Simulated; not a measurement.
# Ir2LiO6Ag3, PBEsol: a self-consistent calculation at fixed positions

Program: an electronic-structure code (development build), plane waves with its own PAW datasets. The cell is a slab in vacuum. It was generated, and needn't be a real material.

## Input

Lengths are in Å, energies in eV and positions fractional. Keys for the starting density, mixing and convergence are left out.

```yaml
crystal:
  lattice:
    - [5.222498, 0.0, 0.0]
    - [0.948978, 6.444413, 0.0]
    - [0.0, 0.0, 18.12912758]
  atoms:
    - { symbol: Ir, position: [0.573904, 0.102581, 0.51239157] }
    - { symbol: Ir, position: [0.071037, 0.159932, 0.59503419] }
    - { symbol: Li, position: [0.111862, 0.030633, 0.42957064] }
    - { symbol: O, position: [0.288561, 0.911353, 0.52992085] }
    - { symbol: O, position: [0.373719, 0.340861, 0.58125796] }
    - { symbol: O, position: [0.765979, 0.000955, 0.61054126] }
    - { symbol: O, position: [0.413561, 0.190716, 0.41530647] }
    - { symbol: O, position: [0.886091, 0.255417, 0.49914415] }
    - { symbol: O, position: [0.785507, 0.884459, 0.44095763] }
    - { symbol: Ag, position: [0.37034, 0.507467, 0.38945874] }
    - { symbol: Ag, position: [0.83842, 0.581208, 0.47392005] }
    - { symbol: Ag, position: [0.322915, 0.633292, 0.54984459] }
kpoints:
  mp_grid: { grid: [4, 3, 1], shift: [0.5, 0.0, 0.0] }
magnetization:
  spin_polarized: false
scf:
  occupations: { method: fermi_dirac }
hamiltonian:
  pseudopotentials: { kind: paw }
  xc: pbesol
basis:
  ecutwfc: 420
efield:
  axis: 3
  dipole_correction: true
```

## Result

- Free energy: -49718.1600 eV per cell, -4143.1800 eV per atom (its zero depends on the PAW datasets)
- Energy extrapolated to zero smearing: -49718.0165 eV per cell
- Valence electrons: 130
- k-points at the start of the run: 6
- Spin: not polarised

Electrons near each atom are the smooth valence density's integral over a sphere (radii in Å: Ir 1.40, Li 1.40, O 0.95, Ag 1.40). The spheres may overlap, only waves up to 11 Å⁻¹ are summed, and the values aren't ionic charges.

| Atom | Electrons |
|---|---|
| Ir 1 | 16.03 |
| Ir 2 | 15.77 |
| Li 3 | 3.01 |
| O 4 | 5.66 |
| O 5 | 5.58 |
| O 6 | 5.48 |
| O 7 | 5.55 |
| O 8 | 5.59 |
| O 9 | 5.51 |
| Ag 10 | 17.91 |
| Ag 11 | 18.07 |
| Ag 12 | 18.51 |

Long-wave Fourier components of the smooth valence density, as its integral over the cell times exp(-iG·r), in electrons:

| h k l | d, Å | Re | Im |
|---|---|---|---|
| 0 0 1 | 18.129 | -116 | 2.80 |
| 0 0 2 | 9.065 | 80.7 | -5.76 |
| 0 1 0 | 6.444 | -7.72 | -8.93 |
| 0 1 1 | 6.072 | 12.0 | 20.8 |
| 0 1 -1 | 6.072 | 0.50 | -7.94 |
| 0 0 3 | 6.043 | -38.4 | 8.60 |
| 0 1 2 | 5.252 | -11.4 | -21.3 |
| 0 1 -2 | 5.252 | 6.18 | 20.8 |
| 1 0 0 | 5.167 | -11.9 | -11.4 |
| 1 0 1 | 4.969 | 11.5 | 16.4 |
| 1 0 -1 | 4.969 | 8.98 | -1.22 |
| 0 0 4 | 4.532 | 4.50 | -10.5 |
| 1 0 2 | 4.489 | -11.6 | -9.75 |
| 1 0 -2 | 4.489 | -0.52 | 13.6 |

This state isn't known to be the ground state.
